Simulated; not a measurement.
# Zr2Si2La, HSE06: a self-consistent calculation at fixed positions

Program: an electronic-structure code (development build), plane waves with its own PAW datasets. The cell is a known structure type with other elements put in, then strained and with its atoms displaced. It was generated, and needn't be a real material.

## Input

Lengths are in Å, energies in eV and positions fractional. Keys for the starting density, mixing and convergence are left out.

```yaml
crystal:
  lattice:
    - [-0.022866, 4.306763, 0.018721]
    - [4.317076, -0.022866, 0.009538]
    - [2.13568, 2.119524, -5.081153]
  atoms:
    - { symbol: Zr, position: [0.750253, 0.236199, 0.50275] }
    - { symbol: Zr, position: [0.251054, 0.747267, 0.520658] }
    - { symbol: Si, position: [0.368478, 0.373482, 0.251761] }
    - { symbol: Si, position: [0.628505, 0.642393, 0.742469] }
    - { symbol: La, position: [0.021278, 0.984019, 0.995868] }
kpoints:
  mp_grid: { grid: [3, 3, 2], shift: [0, 0, 0] }
magnetization:
  spin_polarized: false
scf:
  occupations: { method: gaussian, width: 0.1723 }
hamiltonian:
  pseudopotentials: { kind: paw }
  xc: hse06
basis:
  ecutwfc: 420
```

## Result

The hybrid ran on the mesh above. Its free energy and density were then corrected to a 5×5×4 mesh, by adding the change that a PBE run showed between the two meshes.

- Free energy: -15899.7188 eV per cell, -3179.9438 eV per atom (its zero depends on the PAW datasets)
- Valence electrons: 43
- k-points at the start of the run: 10
- Spin: not polarised

Electrons near each atom are the smooth valence density's integral over a sphere (radii in Å: Zr 1.40, Si 1.40, La 1.40). The spheres may overlap, only waves up to 11 Å⁻¹ are summed, and the values aren't ionic charges.

| Atom | Electrons |
|---|---|
| Zr 1 | 10.56 |
| Zr 2 | 10.57 |
| Si 3 | 3.84 |
| Si 4 | 4.05 |
| La 5 | 8.28 |

Long-wave Fourier components of the smooth valence density, as its integral over the cell times exp(-iG·r), in electrons:

| h k l | d, Å | Re | Im |
|---|---|---|---|
| 0 0 1 | 5.095 | -11.1 | 1.54 |
| 0 1 0 | 3.981 | 3.77 | 0.78 |
| 1 0 0 | 3.979 | 3.05 | -0.81 |
| 0 1 1 | 3.969 | 1.44 | 0.87 |
| 1 0 1 | 3.954 | 3.92 | -0.81 |
| 1 -1 0 | 3.065 | -5.74 | -0.11 |
| 1 1 1 | 3.033 | -5.61 | 0.22 |
| 1 0 -1 | 2.678 | 3.91 | -0.50 |
| 0 1 -1 | 2.675 | 4.67 | 0.15 |
| 0 1 2 | 2.664 | 5.82 | 0.29 |
| 1 0 2 | 2.656 | 3.18 | -0.03 |
| 1 -1 -1 | 2.630 | 12.9 | -0.64 |
| 1 -1 1 | 2.623 | 12.7 | -1.91 |
| 1 1 0 | 2.617 | 12.7 | 0.37 |

This state isn't known to be the ground state.
